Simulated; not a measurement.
# Ho10Ge6, PBE: a self-consistent calculation at fixed positions

Program: an electronic-structure code (development build), plane waves with its own PAW datasets. The cell is a slab in vacuum. It was generated, and needn't be a real material.

## Input

Lengths are in Å, energies in eV and positions fractional. Keys for the starting density, mixing and convergence are left out.

```yaml
crystal:
  lattice:
    - [8.687367, 0.0, 0.0]
    - [0.033239, -6.69048, 0.0]
    - [0.0, 0.0, 20.378301]
  atoms:
    - { symbol: Ho, position: [0.855746, 0.201528, 0.302004] }
    - { symbol: Ho, position: [0.177616, 0.77994, 0.032467] }
    - { symbol: Ho, position: [0.917802, 0.26724, 0.069602] }
    - { symbol: Ho, position: [0.33551, 0.73524, 0.317822] }
    - { symbol: Ho, position: [0.445677, 0.203238, 0.221912] }
    - { symbol: Ho, position: [0.714964, 0.6802, 0.231033] }
    - { symbol: Ge, position: [0.206958, 0.232508, 0.313427] }
    - { symbol: Ge, position: [0.382347, 0.774733, 0.180361] }
    - { symbol: Ge, position: [0.753734, 0.275505, 0.176483] }
    - { symbol: Ge, position: [0.96693, 0.753477, 0.316528] }
    - { symbol: Ge, position: [0.242005, 0.225308, 0.101955] }
    - { symbol: Ge, position: [0.894731, 0.729691, 0.091106] }
    - { symbol: Ho, position: [0.07473, 0.999823, 0.206022] }
    - { symbol: Ho, position: [0.539347, 0.519967, 0.077921] }
    - { symbol: Ho, position: [0.534996, 0.96601, 0.063909] }
    - { symbol: Ho, position: [0.099892, 0.545592, 0.206681] }
kpoints:
  mp_grid: { grid: [2, 3, 1], shift: [0.5, 0.0, 0.0] }
magnetization:
  spin_polarized: false
scf:
  occupations: { method: fermi_dirac }
  lower_state_search: "off"
hamiltonian:
  pseudopotentials: { kind: paw }
  xc: pbe
basis:
  ecutwfc: 420
```

## Result

- Free energy: -138942.9326 eV per cell, -8683.9333 eV per atom (its zero depends on the PAW datasets)
- Energy extrapolated to zero smearing: -138939.5283 eV per cell
- Valence electrons: 294
- k-points at the start of the run: 3
- Spin: not polarised

Electrons near each atom are the smooth valence density's integral over a sphere (radii in Å: Ho 1.40, Ge 1.40). The spheres may overlap, only waves up to 11 Å⁻¹ are summed, and the values aren't ionic charges.

| Atom | Electrons |
|---|---|
| Ho 1 | 18.98 |
| Ho 2 | 18.90 |
| Ho 3 | 19.00 |
| Ho 4 | 18.90 |
| Ho 5 | 18.95 |
| Ho 6 | 18.93 |
| Ge 7 | 12.81 |
| Ge 8 | 13.01 |
| Ge 9 | 13.11 |
| Ge 10 | 12.85 |
| Ge 11 | 12.87 |
| Ge 12 | 12.84 |
| Ho 13 | 19.03 |
| Ho 14 | 18.95 |
| Ho 15 | 18.96 |
| Ho 16 | 18.99 |

Long-wave Fourier components of the smooth valence density, as its integral over the cell times exp(-iG·r), in electrons:

| h k l | d, Å | Re | Im |
|---|---|---|---|
| 0 0 1 | 20.378 | 102 | -217 |
| 0 0 2 | 10.189 | -71.2 | -86.5 |
| 1 0 0 | 8.687 | 18.6 | -19.0 |
| 1 0 1 | 7.991 | -18.8 | -17.7 |
| 1 0 -1 | 7.991 | 6.03 | 16.8 |
| 0 0 3 | 6.793 | 11.2 | -0.44 |
| 0 1 0 | 6.691 | 5.28 | 11.4 |
| 1 0 2 | 6.611 | -7.27 | 15.6 |
| 1 0 -2 | 6.611 | -22.6 | -7.93 |
| 0 1 1 | 6.357 | 2.97 | 3.21 |
| 0 1 -1 | 6.357 | -1.61 | 7.22 |
| 0 1 2 | 5.593 | -4.26 | 12.6 |
| 0 1 -2 | 5.593 | 7.39 | 3.20 |
| 1 0 3 | 5.351 | 16.6 | 1.05 |

This state isn't known to be the ground state.
